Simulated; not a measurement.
# ZrRb2Br6, a composed functional: a self-consistent calculation at fixed positions

Program: an electronic-structure code (development build), plane waves with its own PAW datasets. The cell is a known structure type with other elements put in, at an estimated volume. It was generated, and needn't be a real material.

## Input

Lengths are in Å, energies in eV and positions fractional. Keys for the starting density, mixing and convergence are left out.

```yaml
crystal:
  lattice:
    - [0.0, 5.242698, 5.242698]
    - [5.242698, 0.0, 5.242698]
    - [5.242698, 5.242698, 0.0]
  atoms:
    - { symbol: Zr, position: [0.0, 0.0, 0.0] }
    - { symbol: Rb, position: [0.25, 0.25, 0.25] }
    - { symbol: Rb, position: [0.75, 0.75, 0.75] }
    - { symbol: Br, position: [0.76, 0.24, 0.24] }
    - { symbol: Br, position: [0.24, 0.76, 0.24] }
    - { symbol: Br, position: [0.24, 0.76, 0.76] }
    - { symbol: Br, position: [0.76, 0.24, 0.76] }
    - { symbol: Br, position: [0.24, 0.24, 0.76] }
    - { symbol: Br, position: [0.76, 0.76, 0.24] }
kpoints:
  mp_grid: { grid: [2, 2, 2], shift: [0, 0, 0] }
magnetization:
  spin_polarized: false
scf:
  occupations: { method: fermi_dirac, width: 0.1386 }
hamiltonian:
  pseudopotentials: { kind: paw }
  xc:
    exchange: pbe
    correlation: pbe
    exx: { coeff: 0.15, omega: 0.104 }
basis:
  ecutwfc: 420
```

## Result

The hybrid ran on the mesh above. Its free energy and density were then corrected to a 3×3×3 mesh, by adding the change that a PBE run showed between the two meshes.

- Free energy: -27443.4160 eV per cell, -3049.2684 eV per atom (its zero depends on the PAW datasets)
- Valence electrons: 72
- k-points at the start of the run: 3
- Spin: not polarised

Electrons near each atom are the smooth valence density's integral over a sphere (radii in Å: Zr 1.40, Rb 1.40, Br 1.40). The spheres may overlap, only waves up to 11 Å⁻¹ are summed, and the values aren't ionic charges.

| Atom | Electrons |
|---|---|
| Zr 1 | 10.17 |
| Rb 2 | 7.44 |
| Rb 3 | 7.44 |
| Br 4 | 6.19 |
| Br 5 | 6.19 |
| Br 6 | 6.19 |
| Br 7 | 6.19 |
| Br 8 | 6.19 |
| Br 9 | 6.19 |

Long-wave Fourier components of the smooth valence density, as its integral over the cell times exp(-iG·r), in electrons:

| h k l | d, Å | Re | Im |
|---|---|---|---|
| 0 0 1 | 6.054 | 11.8 | 0.00 |
| 0 1 0 | 6.054 | 11.8 | 0.00 |
| 1 0 0 | 6.054 | 11.8 | 0.00 |
| 1 1 1 | 6.054 | 11.8 | 0.00 |
| 0 1 1 | 5.243 | 6.49 | 0.00 |
| 1 0 1 | 5.243 | 6.49 | 0.00 |
| 1 1 0 | 5.243 | 6.49 | 0.00 |
| 0 1 -1 | 3.707 | 9.74 | 0.00 |
| 1 0 -1 | 3.707 | 9.74 | 0.00 |
| 1 1 2 | 3.707 | 9.74 | 0.00 |
| 1 2 1 | 3.707 | 9.74 | 0.00 |
| 1 -1 0 | 3.707 | 9.74 | 0.00 |
| 2 1 1 | 3.707 | 9.74 | 0.00 |
| 0 1 2 | 3.162 | 5.72 | 0.00 |

This state isn't known to be the ground state.
